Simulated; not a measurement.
# O2Si4N4, a composed functional: a self-consistent calculation at fixed positions

Program: an electronic-structure code (development build), plane waves with its own PAW datasets. The cell matches entry 2000185 of the Crystallography Open Database, at 1.002 times its volume per atom.

## Input

Lengths are in Å, energies in eV and positions fractional. Keys for the starting density, mixing and convergence are left out.

```yaml
crystal:
  lattice:
    - [4.43988927, 2.74836467, 0.0]
    - [4.43988927, -2.74836467, 0.0]
    - [0.0, 0.0, -4.85358769]
  atoms:
    - { symbol: O, position: [0.2127, 0.7873, 0.77] }
    - { symbol: O, position: [0.7873, 0.2127, 0.27] }
    - { symbol: Si, position: [0.3279, 0.0257, 0.7185] }
    - { symbol: Si, position: [0.6721, 0.9743, 0.2185] }
    - { symbol: Si, position: [0.9743, 0.6721, 0.7185] }
    - { symbol: Si, position: [0.0257, 0.3279, 0.2185] }
    - { symbol: "N", position: [0.3419, 0.0961, 0.3733] }
    - { symbol: "N", position: [0.6581, 0.9039, 0.8733] }
    - { symbol: "N", position: [0.9039, 0.6581, 0.3733] }
    - { symbol: "N", position: [0.0961, 0.3419, 0.8733] }
kpoints:
  mp_grid: { grid: [4, 4, 4], shift: [0.5, 0.5, 0.5] }
magnetization:
  spin_polarized: false
scf:
  occupations: { method: gaussian, width: 0.0862 }
  lower_state_search: "off"
hamiltonian:
  pseudopotentials: { kind: paw }
  xc: { exchange: r2scan, correlation: pbe }
basis:
  ecutwfc: 500
```

## Result

- Free energy: -5246.9468 eV per cell, -524.6947 eV per atom (its zero depends on the PAW datasets)
- Energy extrapolated to zero smearing: -5246.9468 eV per cell
- Valence electrons: 48
- k-points at the start of the run: 12
- Spin: not polarised

Electrons near each atom are the smooth valence density's integral over a sphere (radii in Å: O 0.95, Si 1.40, N 1.02). The spheres may overlap, only waves up to 11 Å⁻¹ are summed, and the values aren't ionic charges.

| Atom | Electrons |
|---|---|
| O 1 | 6.03 |
| O 2 | 6.03 |
| Si 3 | 6.13 |
| Si 4 | 6.13 |
| Si 5 | 6.13 |
| Si 6 | 6.13 |
| N 7 | 5.43 |
| N 8 | 5.43 |
| N 9 | 5.43 |
| N 10 | 5.43 |

Long-wave Fourier components of the smooth valence density, as its integral over the cell times exp(-iG·r), in electrons:

| h k l | d, Å | Re | Im |
|---|---|---|---|
| 0 1 0 | 4.674 | 7.09 | 0.00 |
| 1 0 0 | 4.674 | 7.09 | 0.00 |
| 1 1 0 | 4.440 | -10.1 | 0.00 |
| 0 1 1 | 3.367 | -9.50 | -0.66 |
| 0 1 -1 | 3.367 | 9.50 | -0.66 |
| 1 0 1 | 3.367 | 9.50 | 0.66 |
| 1 0 -1 | 3.367 | -9.50 | 0.66 |
| 1 -1 0 | 2.748 | -8.19 | 0.00 |
| 1 2 0 | 2.606 | -4.34 | 0.00 |
| 2 1 0 | 2.606 | -4.34 | 0.00 |
| 0 0 2 | 2.427 | -9.37 | 13.3 |
| 1 -1 1 | 2.392 | -3.35 | 8.13 |
| 1 -1 -1 | 2.392 | 3.35 | 8.13 |
| 0 2 0 | 2.337 | -6.75 | 0.00 |

This state isn't known to be the ground state.
